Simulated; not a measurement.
# I2Ag2In2, a composed functional: a self-consistent calculation at fixed positions

Program: an electronic-structure code (development build), plane waves with its own PAW datasets. The cell is a known structure type with other elements put in, at an estimated volume. It was generated, and needn't be a real material.

## Input

Lengths are in Å, energies in eV and positions fractional. Keys for the starting density, mixing and convergence are left out.

```yaml
crystal:
  lattice:
    - [2.520177, 4.365074, 0.0]
    - [-2.520177, 4.365074, 0.0]
    - [0.0, 0.0, 7.893894]
  atoms:
    - { symbol: I, position: [0.0, 0.0, 0.0] }
    - { symbol: I, position: [0.0, 0.0, 0.5] }
    - { symbol: Ag, position: [0.3333, 0.3334, 0.6907] }
    - { symbol: Ag, position: [0.6666, 0.6667, 0.1907] }
    - { symbol: In, position: [0.3333, 0.3334, 0.2802] }
    - { symbol: In, position: [0.6666, 0.6667, 0.7802] }
kpoints:
  mp_grid: { grid: [4, 4, 3], shift: [0.0, 0.0, 0.5] }
magnetization:
  spin_polarized: false
scf:
  occupations: { method: cold, width: 0.0136 }
  lower_state_search: "off"
hamiltonian:
  pseudopotentials: { kind: paw }
  xc: { exchange: pbe, correlation: none }
basis:
  ecutwfc: 420
```

## Result

- Free energy: -40966.2258 eV per cell, -6827.7043 eV per atom (its zero depends on the PAW datasets)
- Energy extrapolated to zero smearing: -40966.2253 eV per cell
- Valence electrons: 98
- k-points at the start of the run: 17
- Spin: not polarised

Electrons near each atom are the smooth valence density's integral over a sphere (radii in Å: I 1.40, Ag 1.40, In 1.40). The spheres may overlap, only waves up to 11 Å⁻¹ are summed, and the values aren't ionic charges.

| Atom | Electrons |
|---|---|
| I 1 | 15.07 |
| I 2 | 15.07 |
| Ag 3 | 17.93 |
| Ag 4 | 17.93 |
| In 5 | 11.35 |
| In 6 | 11.35 |

Long-wave Fourier components of the smooth valence density, as its integral over the cell times exp(-iG·r), in electrons:

| h k l | d, Å | Re | Im |
|---|---|---|---|
| 0 1 0 | 4.365 | 0.88 | 0.01 |
| 1 0 0 | 4.365 | 0.88 | -0.01 |
| 1 1 0 | 4.365 | 0.89 | 0.00 |
| 0 0 2 | 3.947 | -14.3 | -13.2 |
| 0 1 1 | 3.820 | 8.24 | 12.1 |
| 0 1 -1 | 3.820 | -8.24 | 12.1 |
| 1 0 1 | 3.820 | 8.24 | 12.1 |
| 1 0 -1 | 3.820 | -8.24 | 12.1 |
| 1 1 1 | 3.820 | -8.24 | -12.1 |
| 1 1 -1 | 3.820 | 8.24 | -12.1 |
| 0 1 2 | 2.928 | 35.8 | 5.68 |
| 0 1 -2 | 2.928 | 35.7 | -5.69 |
| 1 0 2 | 2.928 | 35.7 | 5.69 |
| 1 0 -2 | 2.928 | 35.8 | -5.68 |

This state isn't known to be the ground state.
